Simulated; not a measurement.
# Y2As2O8, r2SCAN: a self-consistent calculation at fixed positions

Program: an electronic-structure code (development build), plane waves with its own PAW datasets. The cell is disordered. It was generated, and needn't be a real material.

## Input

Lengths are in Å, energies in eV and positions fractional. Keys for the starting density, mixing and convergence are left out.

```yaml
crystal:
  lattice:
    - [5.751537, 0.754511, -0.689024]
    - [-0.086536, 5.094314, 0.515232]
    - [-0.348782, 0.402036, 5.65294]
  atoms:
    - { symbol: "Y", position: [0.066174, 0.668604, 0.289391] }
    - { symbol: "Y", position: [0.63157, 0.213148, 0.140332] }
    - { symbol: As, position: [0.155064, 0.382691, 0.817215] }
    - { symbol: As, position: [0.524391, 0.397266, 0.590435] }
    - { symbol: O, position: [0.340223, 0.80233, 0.764522] }
    - { symbol: O, position: [0.418375, 0.985714, 0.488377] }
    - { symbol: O, position: [0.666159, 0.648122, 0.831765] }
    - { symbol: O, position: [0.916594, 0.757443, 0.703011] }
    - { symbol: O, position: [0.681031, 0.996093, 0.751466] }
    - { symbol: O, position: [0.102796, 0.156465, 0.51079] }
    - { symbol: O, position: [0.984888, 0.023426, 0.872711] }
    - { symbol: O, position: [0.192649, 0.18026, 0.210255] }
kpoints:
  mp_grid: { grid: [3, 4, 4], shift: [0.0, 0.5, 0.0] }
magnetization:
  spin_polarized: false
scf:
  occupations: { method: fermi_dirac }
  lower_state_search: "off"
hamiltonian:
  pseudopotentials: { kind: paw }
  xc: r2scan
basis:
  ecutwfc: 500
```

## Result

- Free energy: -21971.9731 eV per cell, -1830.9978 eV per atom (its zero depends on the PAW datasets)
- Energy extrapolated to zero smearing: -21971.8799 eV per cell
- Valence electrons: 100
- k-points at the start of the run: 24
- Spin: not polarised

Electrons near each atom are the smooth valence density's integral over a sphere (radii in Å: Y 1.40, As 1.40, O 0.95). The spheres may overlap, only waves up to 11 Å⁻¹ are summed, and the values aren't ionic charges.

| Atom | Electrons |
|---|---|
| Y 1 | 8.62 |
| Y 2 | 8.65 |
| As 3 | 13.91 |
| As 4 | 13.97 |
| O 5 | 5.35 |
| O 6 | 5.42 |
| O 7 | 5.45 |
| O 8 | 5.43 |
| O 9 | 5.45 |
| O 10 | 5.42 |
| O 11 | 5.45 |
| O 12 | 5.48 |

Long-wave Fourier components of the smooth valence density, as the integral over the cell of the density times exp(-iG·r), in electrons:

| h k l | d, Å | Re | Im |
|---|---|---|---|
| 1 0 0 | 5.707 | 0.16 | -9.04 |
| 0 0 1 | 5.492 | -6.62 | 24.0 |
| 0 1 0 | 5.000 | -1.40 | -11.8 |
| 1 0 -1 | 4.396 | 12.0 | 7.48 |
| 0 1 1 | 4.112 | -4.19 | -5.28 |
| 1 1 0 | 4.036 | -4.00 | 9.24 |
| 1 0 1 | 3.628 | 6.75 | 0.90 |
| 1 -1 0 | 3.535 | 9.43 | -2.33 |
| 1 -1 -1 | 3.389 | 11.1 | -1.35 |
| 0 1 -1 | 3.388 | 5.95 | 5.42 |
| 1 1 1 | 3.285 | -2.94 | -1.19 |
| 1 1 -1 | 3.220 | -3.67 | 3.19 |
| 2 0 0 | 2.853 | 8.47 | -22.2 |
| 2 0 -1 | 2.755 | -11.9 | -5.92 |

This state isn't known to be the ground state.
